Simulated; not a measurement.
# BaSi2Ti2, PBE +U with spin-orbit coupling: a self-consistent calculation at fixed positions

Program: an electronic-structure code (development build), plane waves with its own PAW datasets. The cell is a known structure type with other elements put in, at an estimated volume. It was generated, and needn't be a real material.

## Input

Lengths are in Å, energies in eV and positions fractional. Keys for the starting density, mixing and convergence are left out.

```yaml
crystal:
  lattice:
    - [0.0, 3.828709, 0.0]
    - [3.828709, 0.0, 0.0]
    - [1.914355, 1.914355, -6.247951]
  atoms:
    - { symbol: Ba, position: [0.0, 0.0, 0.0] }
    - { symbol: Si, position: [0.3614, 0.3614, 0.2772] }
    - { symbol: Si, position: [0.6386, 0.6386, 0.7228] }
    - { symbol: Ti, position: [0.75, 0.25, 0.5], spin: 1, spin_axis: [0.28114, 0.28114, -0.91756] }
    - { symbol: Ti, position: [0.25, 0.75, 0.5], spin: 1, spin_axis: [0.28114, 0.28114, -0.91756] }
kpoints:
  mp_grid: { grid: [5, 5, 3], shift: [0.0, 0.0, 0.0] }
magnetization:
  noncollinear: true
  spin_orbit: true
scf:
  occupations: { method: fermi_dirac }
hamiltonian:
  pseudopotentials: { kind: paw_fr }
  xc: pbe
  hubbard:
    projectors: all-electron-ortho-atomic
    sites: [{ species: Ti, l: d, u: 5.67, j: 0.56 }]
basis:
  ecutwfc: 420
```

## Result

- Free energy: -12215.1558 eV per cell, -2443.0312 eV per atom (its zero depends on the PAW datasets)
- Energy extrapolated to zero smearing: -12215.1246 eV per cell
- Valence electrons: 42
- k-points at the start of the run: 24
- Spin: spinor wavefunctions
- Total spin moment of the cell: about (0.0, 0.0, 0.0) μB

Electrons near each atom are the smooth valence density's integral over a sphere (radii in Å: Ba 1.40, Si 1.40, Ti 1.40). The spheres may overlap, only waves up to 11 Å⁻¹ are summed, and the values aren't ionic charges. The spin moments are the program's own, under a smooth weight round each atom that overlaps its neighbours', so an atom can show some of a neighbour's spin and they needn't add up to the total.

| Atom | Electrons | Spin moment (x, y, z), μB |
|---|---|---|
| Ba 1 | 7.52 | 0.00, 0.00, 0.00 |
| Si 2 | 3.94 | 0.00, 0.00, 0.00 |
| Si 3 | 3.94 | 0.00, 0.00, 0.00 |
| Ti 4 | 11.46 | 0.01, 0.01, 0.00 |
| Ti 5 | 11.46 | 0.01, 0.01, 0.00 |

Eigenvalues of the Hubbard occupation matrices (spin and orbital together):

- Ti 4 3d: 0.12 0.13 0.16 0.17 0.20 0.20 0.22 0.22 0.75 0.75
- Ti 5 3d: 0.12 0.13 0.16 0.17 0.20 0.20 0.22 0.22 0.75 0.75

Long-wave Fourier components of the smooth valence density, as its integral over the cell times exp(-iG·r), in electrons:

| h k l | d, Å | Re | Im |
|---|---|---|---|
| 0 0 1 | 6.248 | -14.5 | 0.00 |
| 0 1 1 | 3.661 | 2.40 | 0.00 |
| 1 0 1 | 3.661 | 2.40 | 0.00 |
| 0 1 0 | 3.661 | 2.40 | 0.00 |
| 1 0 0 | 3.661 | 2.40 | 0.00 |
| 0 0 2 | 3.124 | 16.3 | 0.00 |
| 0 1 2 | 2.819 | 4.79 | 0.00 |
| 1 0 2 | 2.819 | 4.79 | 0.00 |
| 0 1 -1 | 2.819 | 4.79 | 0.00 |
| 1 0 -1 | 2.819 | 4.79 | 0.00 |
| 1 -1 0 | 2.707 | -8.89 | 0.00 |
| 1 1 1 | 2.707 | -8.89 | 0.00 |
| 1 1 2 | 2.484 | 14.3 | 0.00 |
| 1 -1 1 | 2.484 | 14.3 | 0.00 |

This state isn't known to be the ground state.
